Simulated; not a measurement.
# ErS2Tl, r2SCAN: a self-consistent calculation at fixed positions

Program: an electronic-structure code (development build), plane waves with its own PAW datasets. The cell matches entry 1537499 of the Crystallography Open Database, at 1.039 times its volume per atom.

## Input

Lengths are in Å, energies in eV and positions fractional. Keys for the starting density, mixing and convergence are left out.

```yaml
crystal:
  lattice:
    - [2.00551246, 1.15787958, 7.58650924]
    - [-2.00551246, 1.15787958, 7.58650924]
    - [0.0, -2.31576928, 7.58650924]
  atoms:
    - { symbol: Er, position: [0.0, 0.0, 0.0] }
    - { symbol: S, position: [0.264, 0.264, 0.264] }
    - { symbol: S, position: [0.736, 0.736, 0.736] }
    - { symbol: Tl, position: [0.5, 0.5, 0.5] }
kpoints:
  mp_grid: { grid: [5, 5, 5], shift: [0.5, 0.5, 0.5] }
magnetization:
  spin_polarized: false
scf:
  occupations: { method: fermi_dirac }
  lower_state_search: standard
hamiltonian:
  pseudopotentials: { kind: paw }
  xc: r2scan
basis:
  ecutwfc: 500
```

## Result

- Free energy: -25372.9875 eV per cell, -6343.2469 eV per atom (its zero depends on the PAW datasets)
- Energy extrapolated to zero smearing: -25372.8009 eV per cell
- Valence electrons: 47
- k-points at the start of the run: 63 (the crystal's symmetry wasn't imposed)
- Spin: not polarised

Electrons near each atom are the smooth valence density's integral over a sphere (radii in Å: Er 1.40, S 1.32, Tl 1.40). The spheres may overlap, only waves up to 11 Å⁻¹ are summed, and the values aren't ionic charges.

| Atom | Electrons |
|---|---|
| Er 1 | 19.84 |
| S 2 | 5.32 |
| S 3 | 5.32 |
| Tl 4 | 11.15 |

Long-wave Fourier components of the smooth valence density, as its integral over the cell times exp(-iG·r), in electrons:

| h k l | d, Å | Re | Im |
|---|---|---|---|
| 1 1 1 | 7.587 | 11.4 | 0.00 |
| 2 2 2 | 3.793 | 18.5 | 0.00 |
| 0 1 0 | 3.434 | 7.16 | 0.00 |
| 1 0 0 | 3.434 | 7.15 | 0.00 |
| 0 0 1 | 3.434 | 7.16 | 0.00 |
| 0 1 1 | 3.322 | 16.9 | 0.00 |
| 1 0 1 | 3.322 | 16.9 | 0.00 |
| 1 1 0 | 3.322 | 16.9 | 0.00 |
| 1 1 2 | 2.965 | 26.1 | 0.00 |
| 1 2 1 | 2.965 | 26.1 | 0.00 |
| 2 1 1 | 2.965 | 26.1 | 0.00 |
| 1 2 2 | 2.761 | 5.40 | 0.00 |
| 2 1 2 | 2.761 | 5.40 | 0.00 |
| 2 2 1 | 2.761 | 5.40 | 0.00 |

This state isn't known to be the ground state.
